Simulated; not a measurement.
# Ba4, a composed functional: a self-consistent calculation at fixed positions

Program: an electronic-structure code (development build), plane waves with its own PAW datasets. The cell is a crystal's, with a point defect. It was generated, and needn't be a real material.

## Input

Lengths are in Å, energies in eV and positions fractional. Keys for the starting density, mixing and convergence are left out.

```yaml
crystal:
  lattice:
    - [-4.096619, 3.875466, 3.874996]
    - [3.988376, -3.985356, 3.876643]
    - [4.151712, 4.040449, -3.984887]
  atoms:
    - { symbol: Ba, position: [0.360567, 0.347449, 0.348023] }
    - { symbol: Ba, position: [0.579007, 0.877879, 0.914688] }
    - { symbol: Ba, position: [0.056262, 0.979443, 0.681968] }
    - { symbol: Ba, position: [0.009364, 0.637438, 0.076529] }
kpoints:
  mp_grid: { grid: [2, 2, 2], shift: [0, 0, 0] }
magnetization:
  spin_polarized: false
scf:
  occupations: { method: fermi_dirac }
hamiltonian:
  pseudopotentials: { kind: paw }
  xc:
    exchange: pbe
    correlation: pbe
    exx: { coeff: 0.324, omega: 0.187 }
basis:
  ecutwfc: 420
```

## Result

The hybrid ran on the mesh above. Its free energy and density were then corrected to a 4×3×3 mesh, by adding the change that a PBE run showed between the two meshes.

- Free energy: -23821.6332 eV per cell, -5955.4083 eV per atom (its zero depends on the PAW datasets)
- Valence electrons: 40
- k-points at the start of the run: 8
- Spin: not polarised

Electrons near each atom are the smooth valence density's integral over a sphere (radii in Å: Ba 1.40). The spheres may overlap, only waves up to 11 Å⁻¹ are summed, and the values aren't ionic charges.

| Atom | Electrons |
|---|---|
| Ba 1 | 7.35 |
| Ba 2 | 7.35 |
| Ba 3 | 7.35 |
| Ba 4 | 7.34 |

Long-wave Fourier components of the smooth valence density, as its integral over the cell times exp(-iG·r), in electrons:

| h k l | d, Å | Re | Im |
|---|---|---|---|
| 0 0 1 | 5.711 | 5.29 | 1.00 |
| 1 0 -1 | 5.688 | 4.83 | 3.32 |
| 1 -1 0 | 5.636 | 6.15 | -2.18 |
| 0 1 -1 | 5.614 | 5.23 | -2.40 |
| 0 1 0 | 5.537 | 3.37 | 5.23 |
| 1 0 0 | 5.460 | 2.83 | -4.69 |
| 1 -1 -1 | 4.069 | -6.79 | 1.26 |
| 1 -1 1 | 3.957 | -11.2 | 2.83 |
| 1 1 -1 | 3.874 | -15.1 | -4.22 |
| 1 0 -2 | 3.341 | -0.93 | 14.3 |
| 0 1 -2 | 3.294 | -5.31 | 4.25 |
| 2 -1 -1 | 3.278 | -3.66 | -8.45 |
| 1 1 -2 | 3.265 | -4.43 | 5.77 |
| 1 -2 0 | 3.250 | 2.64 | 8.37 |

This state isn't known to be the ground state.
